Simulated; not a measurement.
# O6FeNb, BLYP: a self-consistent calculation at fixed positions

Program: an electronic-structure code (development build), plane waves with its own PAW datasets. The cell is a known structure type with other elements put in, at an estimated volume. It was generated, and needn't be a real material.

## Input

Lengths are in Å, energies in eV and positions fractional. Keys for the starting density, mixing and convergence are left out.

```yaml
crystal:
  lattice:
    - [2.487538, 4.308538, 0.0]
    - [-2.487538, 4.308538, 0.0]
    - [0.0, -2.872358, 4.348861]
  atoms:
    - { symbol: O, position: [0.3557, 0.1713, 0.2649] }
    - { symbol: O, position: [0.7379, 0.3557, 0.2649] }
    - { symbol: O, position: [0.1713, 0.7379, 0.2649] }
    - { symbol: O, position: [0.6443, 0.8287, 0.7351] }
    - { symbol: O, position: [0.2621, 0.6443, 0.7351] }
    - { symbol: O, position: [0.8287, 0.2621, 0.7351] }
    - { symbol: Fe, position: [0.0, 0.0, 0.0] }
    - { symbol: Nb, position: [0.5, 0.5, 0.5] }
kpoints:
  mp_grid: { grid: [5, 5, 4], shift: [0.0, 0.0, 0.0] }
magnetization:
  spin_polarized: false
scf:
  occupations: { method: fermi_dirac }
  lower_state_search: "off"
hamiltonian:
  pseudopotentials: { kind: paw }
  xc: blyp
basis:
  ecutwfc: 420
```

## Result

- Free energy: -12459.6843 eV per cell, -1557.4605 eV per atom (its zero depends on the PAW datasets)
- Energy extrapolated to zero smearing: -12459.5368 eV per cell
- Valence electrons: 65
- k-points at the start of the run: 51
- Spin: not polarised

Electrons near each atom are the smooth valence density's integral over a sphere (radii in Å: O 0.95, Fe 1.40, Nb 1.40). The spheres may overlap, only waves up to 11 Å⁻¹ are summed, and the values aren't ionic charges.

| Atom | Electrons |
|---|---|
| O 1 | 5.70 |
| O 2 | 5.70 |
| O 3 | 5.70 |
| O 4 | 5.70 |
| O 5 | 5.70 |
| O 6 | 5.70 |
| Fe 7 | 16.27 |
| Nb 8 | 14.69 |

Long-wave Fourier components of the smooth valence density, as its integral over the cell times exp(-iG·r), in electrons:

| h k l | d, Å | Re | Im |
|---|---|---|---|
| 0 0 1 | 4.349 | 1.13 | 0.00 |
| 1 0 0 | 4.091 | 1.88 | 0.00 |
| 0 1 0 | 4.091 | 1.88 | 0.00 |
| 1 1 -1 | 4.091 | 1.88 | 0.00 |
| 1 0 -1 | 3.595 | 26.7 | 0.00 |
| 0 1 -1 | 3.595 | 26.7 | 0.00 |
| 1 1 0 | 3.595 | 26.7 | 0.00 |
| 0 1 1 | 2.600 | 10.8 | 0.00 |
| 1 0 1 | 2.600 | 10.8 | 0.00 |
| 1 1 -2 | 2.600 | 10.8 | 0.00 |
| 1 -1 0 | 2.487 | 5.79 | 0.00 |
| 2 1 -1 | 2.487 | 5.79 | 0.00 |
| 1 2 -1 | 2.487 | 5.79 | 0.00 |
| 1 0 -2 | 2.232 | 5.20 | 0.00 |

This state isn't known to be the ground state.
